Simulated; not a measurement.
# Sc4Ga4, PBEsol: a self-consistent calculation at fixed positions

Program: an electronic-structure code (development build), plane waves with its own PAW datasets. The cell is strained, with displaced atoms. It was generated, and needn't be a real material.

## Input

Lengths are in Å, energies in eV and positions fractional. Keys for the starting density, mixing and convergence are left out.

```yaml
crystal:
  lattice:
    - [3.934103, 0.008124, -0.001643]
    - [1.956746, -4.961005, 0.003547]
    - [0.003182, 0.00667, -7.635742]
  atoms:
    - { symbol: Sc, position: [0.132401, 0.713989, 0.374203] }
    - { symbol: Sc, position: [0.160397, 0.70618, 0.862444] }
    - { symbol: Sc, position: [0.852228, 0.293151, 0.137047] }
    - { symbol: Sc, position: [0.871363, 0.231942, 0.627005] }
    - { symbol: Ga, position: [0.426961, 0.16315, 0.376292] }
    - { symbol: Ga, position: [0.40104, 0.166983, 0.854709] }
    - { symbol: Ga, position: [0.542901, 0.859597, 0.099524] }
    - { symbol: Ga, position: [0.562458, 0.867099, 0.624223] }
kpoints:
  mp_grid: { grid: [5, 4, 3], shift: [0.0, 0.0, 0.0] }
magnetization:
  spin_polarized: false
scf:
  occupations: { method: fermi_dirac }
  lower_state_search: "off"
hamiltonian:
  pseudopotentials: { kind: paw }
  xc: pbesol
basis:
  ecutwfc: 420
```

## Result

- Free energy: -23422.6207 eV per cell, -2927.8276 eV per atom (its zero depends on the PAW datasets)
- Energy extrapolated to zero smearing: -23422.5109 eV per cell
- Valence electrons: 96
- k-points at the start of the run: 31
- Spin: not polarised

Electrons near each atom are the smooth valence density's integral over a sphere (radii in Å: Sc 1.40, Ga 1.40). The spheres may overlap, only waves up to 11 Å⁻¹ are summed, and the values aren't ionic charges.

| Atom | Electrons |
|---|---|
| Sc 1 | 9.50 |
| Sc 2 | 9.59 |
| Sc 3 | 9.50 |
| Sc 4 | 9.71 |
| Ga 5 | 12.44 |
| Ga 6 | 12.54 |
| Ga 7 | 12.35 |
| Ga 8 | 12.56 |

Long-wave Fourier components of the smooth valence density, as its integral over the cell times exp(-iG·r), in electrons:

| h k l | d, Å | Re | Im |
|---|---|---|---|
| 0 0 1 | 7.636 | -1.03 | 2.63 |
| 0 1 0 | 4.965 | 20.4 | -2.55 |
| 0 1 -1 | 4.166 | -2.20 | -1.33 |
| 0 1 1 | 4.159 | -2.79 | 5.25 |
| 0 0 2 | 3.818 | -1.69 | 0.17 |
| 1 0 0 | 3.663 | -17.8 | -4.26 |
| 1 1 0 | 3.652 | -15.5 | 0.72 |
| 1 0 1 | 3.304 | 0.43 | -2.20 |
| 1 0 -1 | 3.301 | -3.12 | 0.12 |
| 1 1 1 | 3.295 | -1.52 | -5.39 |
| 1 1 -1 | 3.295 | 0.25 | -2.80 |
| 0 1 -2 | 3.029 | -3.28 | 9.01 |
| 0 1 2 | 3.024 | 5.96 | -0.44 |
| 1 0 2 | 2.645 | 29.0 | 2.82 |

This state isn't known to be the ground state.
